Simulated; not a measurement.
# P2Si6O8, r2SCAN: a self-consistent calculation at fixed positions

Program: an electronic-structure code (development build), plane waves with its own PAW datasets. The cell is a known structure type with other elements put in, at an estimated volume. It was generated, and needn't be a real material.

## Input

Lengths are in Å, energies in eV and positions fractional. Keys for the starting density, mixing and convergence are left out.

```yaml
crystal:
  lattice:
    - [5.726399, 0.0, 0.0]
    - [0.0, 5.726399, 0.0]
    - [0.0, 0.0, 5.726399]
  atoms:
    - { symbol: P, position: [0.0, 0.0, 0.0] }
    - { symbol: P, position: [0.5, 0.5, 0.5] }
    - { symbol: Si, position: [0.5, 0.25, 0.0] }
    - { symbol: Si, position: [0.75, 0.0, 0.5] }
    - { symbol: Si, position: [0.5, 0.75, 0.0] }
    - { symbol: Si, position: [0.25, 0.0, 0.5] }
    - { symbol: Si, position: [0.0, 0.5, 0.25] }
    - { symbol: Si, position: [0.0, 0.5, 0.75] }
    - { symbol: O, position: [0.345, 0.345, 0.345] }
    - { symbol: O, position: [0.845, 0.155, 0.155] }
    - { symbol: O, position: [0.655, 0.655, 0.345] }
    - { symbol: O, position: [0.155, 0.845, 0.155] }
    - { symbol: O, position: [0.345, 0.655, 0.655] }
    - { symbol: O, position: [0.845, 0.845, 0.845] }
    - { symbol: O, position: [0.655, 0.345, 0.655] }
    - { symbol: O, position: [0.155, 0.155, 0.845] }
kpoints:
  mp_grid: { grid: [3, 3, 3], shift: [0.5, 0.5, 0.5] }
magnetization:
  spin_polarized: false
scf:
  occupations: { method: fermi_dirac, width: 0.0292 }
  lower_state_search: "off"
hamiltonian:
  pseudopotentials: { kind: paw }
  xc: r2scan
basis:
  ecutwfc: 500
```

## Result

- Free energy: -9888.6462 eV per cell, -618.0404 eV per atom (its zero depends on the PAW datasets)
- Energy extrapolated to zero smearing: -9888.6331 eV per cell
- Valence electrons: 82
- k-points at the start of the run: 4
- Spin: not polarised

Electrons near each atom are the smooth valence density's integral over a sphere (radii in Å: P 1.39, Si 1.40, O 0.95). The spheres may overlap, only waves up to 11 Å⁻¹ are summed, and the values aren't ionic charges.

| Atom | Electrons |
|---|---|
| P 1 | 9.85 |
| P 2 | 9.85 |
| Si 3 | 3.01 |
| Si 4 | 3.01 |
| Si 5 | 3.01 |
| Si 6 | 3.01 |
| Si 7 | 3.01 |
| Si 8 | 3.01 |
| O 9 | 5.94 |
| O 10 | 5.94 |
| O 11 | 5.94 |
| O 12 | 5.94 |
| O 13 | 5.94 |
| O 14 | 5.94 |
| O 15 | 5.94 |
| O 16 | 5.94 |

Long-wave Fourier components of the smooth valence density, as its integral over the cell times exp(-iG·r), in electrons:

| h k l | d, Å | Re | Im |
|---|---|---|---|
| 0 1 1 | 4.049 | 14.0 | 0.00 |
| 0 1 -1 | 4.049 | 14.0 | 0.00 |
| 1 0 1 | 4.049 | 14.0 | 0.00 |
| 1 0 -1 | 4.049 | 14.0 | 0.00 |
| 1 1 0 | 4.049 | 14.0 | 0.00 |
| 1 -1 0 | 4.049 | 14.0 | 0.00 |
| 0 0 2 | 2.863 | -7.24 | 0.00 |
| 0 2 0 | 2.863 | -7.24 | 0.00 |
| 2 0 0 | 2.863 | -7.24 | 0.00 |
| 0 1 2 | 2.561 | 2.02 | 0.00 |
| 0 1 -2 | 2.561 | 2.02 | 0.00 |
| 0 2 1 | 2.561 | -2.02 | 0.00 |
| 0 2 -1 | 2.561 | -2.02 | 0.00 |
| 1 0 2 | 2.561 | -2.02 | 0.00 |

This state isn't known to be the ground state.
